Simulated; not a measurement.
# Sr2Au4Sn4, a composed functional: a self-consistent calculation at fixed positions

Program: an electronic-structure code (development build), plane waves with its own PAW datasets. The cell is a known structure type with other elements put in, then strained and with its atoms displaced. It was generated, and needn't be a real material.

## Input

Lengths are in Å, energies in eV and positions fractional. Keys for the starting density, mixing and convergence are left out.

```yaml
crystal:
  lattice:
    - [4.536329, 0.011034, 0.05093]
    - [0.011034, 4.896127, -0.152788]
    - [0.119136, -0.357404, 11.365481]
  atoms:
    - { symbol: Sr, position: [0.205281, 0.25752, 0.734811] }
    - { symbol: Sr, position: [0.752856, 0.725019, 0.249513] }
    - { symbol: Au, position: [0.221329, 0.256823, 0.116515] }
    - { symbol: Au, position: [0.755528, 0.738603, 0.870946] }
    - { symbol: Au, position: [0.724893, 0.255548, 0.493376] }
    - { symbol: Au, position: [0.200645, 0.718493, 0.498649] }
    - { symbol: Sn, position: [0.243785, 0.23505, 0.37021] }
    - { symbol: Sn, position: [0.750106, 0.756125, 0.618826] }
    - { symbol: Sn, position: [0.773071, 0.257179, 0.005473] }
    - { symbol: Sn, position: [0.204985, 0.758239, 0.986141] }
kpoints:
  mp_grid: { grid: [4, 4, 2], shift: [0.0, 0.0, 0.5] }
magnetization:
  spin_polarized: false
scf:
  occupations: { method: fermi_dirac }
  lower_state_search: "off"
hamiltonian:
  pseudopotentials: { kind: paw }
  xc: { exchange: pbe, correlation: lyp }
basis:
  ecutwfc: 420
```

## Result

- Free energy: -83711.4304 eV per cell, -8371.1430 eV per atom (its zero depends on the PAW datasets)
- Energy extrapolated to zero smearing: -83711.3399 eV per cell
- Valence electrons: 152
- k-points at the start of the run: 16
- Spin: not polarised

Electrons near each atom are the smooth valence density's integral over a sphere (radii in Å: Sr 1.40, Au 1.40, Sn 1.40). The spheres may overlap, only waves up to 11 Å⁻¹ are summed, and the values aren't ionic charges.

| Atom | Electrons |
|---|---|
| Sr 1 | 8.00 |
| Sr 2 | 8.00 |
| Au 3 | 18.06 |
| Au 4 | 18.03 |
| Au 5 | 17.95 |
| Au 6 | 18.00 |
| Sn 7 | 12.39 |
| Sn 8 | 12.45 |
| Sn 9 | 12.48 |
| Sn 10 | 12.46 |

Long-wave Fourier components of the smooth valence density, as its integral over the cell times exp(-iG·r), in electrons:

| h k l | d, Å | Re | Im |
|---|---|---|---|
| 0 0 1 | 11.347 | -3.56 | 0.12 |
| 0 0 2 | 5.673 | 42.1 | 1.46 |
| 0 1 0 | 4.889 | -5.32 | -0.36 |
| 0 1 -1 | 4.596 | 26.3 | -0.54 |
| 1 0 0 | 4.535 | 12.5 | 1.36 |
| 0 1 1 | 4.391 | -23.3 | -0.47 |
| 1 0 1 | 4.244 | -16.9 | -0.52 |
| 1 0 -1 | 4.180 | 24.8 | -0.91 |
| 0 1 -2 | 3.824 | 8.94 | -1.49 |
| 0 0 3 | 3.782 | -12.3 | -1.15 |
| 0 1 2 | 3.594 | -12.5 | -0.98 |
| 1 0 2 | 3.581 | -3.16 | -1.90 |
| 1 0 -2 | 3.505 | 11.9 | 1.28 |
| 1 1 0 | 3.334 | -11.8 | 3.22 |

This state isn't known to be the ground state.
